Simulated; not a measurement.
# Rb4Mn2La2O8, a composed functional: a self-consistent calculation at fixed positions

Program: an electronic-structure code (development build), plane waves with its own PAW datasets. The cell is a known structure type with other elements put in, at an estimated volume. It was generated, and needn't be a real material.

## Input

Lengths are in Å, energies in eV and positions fractional. Keys for the starting density, mixing and convergence are left out.

```yaml
crystal:
  lattice:
    - [6.036518, 0.0, 0.0]
    - [0.0, 6.112436, 0.0]
    - [-0.31468, 0.0, 8.117419]
  atoms:
    - { symbol: Rb, position: [0.29985, 0.25, 0.50484] }
    - { symbol: Rb, position: [0.70015, 0.75, 0.49516] }
    - { symbol: Rb, position: [0.85438, 0.25, 0.82005] }
    - { symbol: Rb, position: [0.14562, 0.75, 0.17995] }
    - { symbol: Mn, position: [0.78706, 0.25, 0.25549] }
    - { symbol: Mn, position: [0.21294, 0.75, 0.74451] }
    - { symbol: La, position: [0.3668, 0.25, 0.0259] }
    - { symbol: La, position: [0.6332, 0.75, 0.9741] }
    - { symbol: O, position: [0.7983, 0.25, 0.4681] }
    - { symbol: O, position: [0.2017, 0.75, 0.5319] }
    - { symbol: O, position: [0.0524, 0.25, 0.1793] }
    - { symbol: O, position: [0.9476, 0.75, 0.8207] }
    - { symbol: O, position: [0.6402, 0.0223, 0.1813] }
    - { symbol: O, position: [0.3598, 0.5223, 0.8187] }
    - { symbol: O, position: [0.3598, 0.9777, 0.8187] }
    - { symbol: O, position: [0.6402, 0.4777, 0.1813] }
kpoints:
  mp_grid: { grid: [3, 3, 3], shift: [0.0, 0.0, 0.0] }
magnetization:
  spin_polarized: false
scf:
  occupations: { method: fermi_dirac, width: 0.0201 }
  lower_state_search: "off"
hamiltonian:
  pseudopotentials: { kind: paw }
  xc: { exchange: { rpbe: 0.14, pbe: 0.86 }, correlation: lda }
basis:
  ecutwfc: 420
```

## Result

- Free energy: -38341.2200 eV per cell, -2396.3263 eV per atom (its zero depends on the PAW datasets)
- Energy extrapolated to zero smearing: -38341.2189 eV per cell
- Valence electrons: 136
- k-points at the start of the run: 10
- Spin: not polarised

Electrons near each atom are the smooth valence density's integral over a sphere (radii in Å: Rb 1.40, Mn 1.40, La 1.40, O 0.95). The spheres may overlap, only waves up to 11 Å⁻¹ are summed, and the values aren't ionic charges.

| Atom | Electrons |
|---|---|
| Rb 1 | 7.48 |
| Rb 2 | 7.48 |
| Rb 3 | 7.50 |
| Rb 4 | 7.50 |
| Mn 5 | 16.84 |
| Mn 6 | 16.84 |
| La 7 | 8.46 |
| La 8 | 8.46 |
| O 9 | 5.67 |
| O 10 | 5.67 |
| O 11 | 5.75 |
| O 12 | 5.75 |
| O 13 | 5.77 |
| O 14 | 5.77 |
| O 15 | 5.77 |
| O 16 | 5.77 |

Long-wave Fourier components of the smooth valence density, as its integral over the cell times exp(-iG·r), in electrons:

| h k l | d, Å | Re | Im |
|---|---|---|---|
| 0 0 1 | 8.117 | 11.5 | 0.00 |
| 1 0 0 | 6.032 | -0.89 | 0.00 |
| 1 0 -1 | 4.934 | -35.9 | 0.00 |
| 0 1 1 | 4.883 | -30.9 | 0.00 |
| 0 1 -1 | 4.883 | 30.9 | 0.00 |
| 1 0 1 | 4.754 | 21.5 | 0.00 |
| 1 1 0 | 4.293 | 21.2 | 0.00 |
| 1 -1 0 | 4.293 | -21.2 | 0.00 |
| 0 0 2 | 4.059 | -18.5 | 0.00 |
| 1 1 -1 | 3.839 | 0.59 | 0.00 |
| 1 -1 -1 | 3.839 | -0.59 | 0.00 |
| 1 1 1 | 3.753 | -11.7 | 0.00 |
| 1 -1 1 | 3.753 | 11.7 | 0.00 |
| 1 0 -2 | 3.429 | -8.35 | 0.00 |

This state isn't known to be the ground state.
